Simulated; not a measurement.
# CBr6Ca2, LDA: a self-consistent calculation at fixed positions

Program: an electronic-structure code (development build), plane waves with its own PAW datasets. The cell is a known structure type with other elements put in, at an estimated volume. It was generated, and needn't be a real material.

## Input

Lengths are in Å, energies in eV and positions fractional. Keys for the starting density, mixing and convergence are left out.

```yaml
crystal:
  lattice:
    - [0.0, 5.026493, 5.026493]
    - [5.026493, 0.0, 5.026493]
    - [5.026493, 5.026493, 0.0]
  atoms:
    - { symbol: C, position: [0.0, 0.0, 0.0] }
    - { symbol: Br, position: [0.76322, 0.23678, 0.23678] }
    - { symbol: Br, position: [0.23678, 0.76322, 0.23678] }
    - { symbol: Br, position: [0.23678, 0.76322, 0.76322] }
    - { symbol: Br, position: [0.76322, 0.23678, 0.76322] }
    - { symbol: Br, position: [0.23678, 0.23678, 0.76322] }
    - { symbol: Br, position: [0.76322, 0.76322, 0.23678] }
    - { symbol: Ca, position: [0.25, 0.25, 0.25] }
    - { symbol: Ca, position: [0.75, 0.75, 0.75] }
kpoints:
  mp_grid: { grid: [3, 3, 3], shift: [0.0, 0.0, 0.0] }
magnetization:
  spin_polarized: false
scf:
  occupations: { method: fermi_dirac }
  lower_state_search: "off"
hamiltonian:
  pseudopotentials: { kind: paw }
  xc: lda
basis:
  ecutwfc: 420
```

## Result

- Free energy: -19956.1382 eV per cell, -2217.3487 eV per atom (its zero depends on the PAW datasets)
- Energy extrapolated to zero smearing: -19956.1380 eV per cell
- Valence electrons: 66
- k-points at the start of the run: 4
- Spin: not polarised

Electrons near each atom are the smooth valence density's integral over a sphere (radii in Å: C 1.06, Br 1.40, Ca 1.40). The spheres may overlap, only waves up to 11 Å⁻¹ are summed, and the values aren't ionic charges.

| Atom | Electrons |
|---|---|
| C 1 | 3.16 |
| Br 2 | 6.02 |
| Br 3 | 6.02 |
| Br 4 | 6.02 |
| Br 5 | 6.02 |
| Br 6 | 6.02 |
| Br 7 | 6.02 |
| Ca 8 | 8.13 |
| Ca 9 | 8.13 |

Long-wave Fourier components of the smooth valence density, as its integral over the cell times exp(-iG·r), in electrons:

| h k l | d, Å | Re | Im |
|---|---|---|---|
| 0 0 1 | 5.804 | 6.05 | 0.00 |
| 0 1 0 | 5.804 | 6.05 | 0.00 |
| 1 0 0 | 5.804 | 6.05 | 0.00 |
| 1 1 1 | 5.804 | 6.05 | 0.00 |
| 0 1 1 | 5.027 | -1.27 | 0.00 |
| 1 0 1 | 5.027 | -1.27 | 0.00 |
| 1 1 0 | 5.027 | -1.27 | 0.00 |
| 0 1 -1 | 3.554 | 7.58 | 0.00 |
| 1 0 -1 | 3.554 | 7.58 | 0.00 |
| 1 1 2 | 3.554 | 7.58 | 0.00 |
| 1 2 1 | 3.554 | 7.58 | 0.00 |
| 1 -1 0 | 3.554 | 7.58 | 0.00 |
| 2 1 1 | 3.554 | 7.58 | 0.00 |
| 0 1 2 | 3.031 | 1.67 | 0.00 |

This state isn't known to be the ground state.
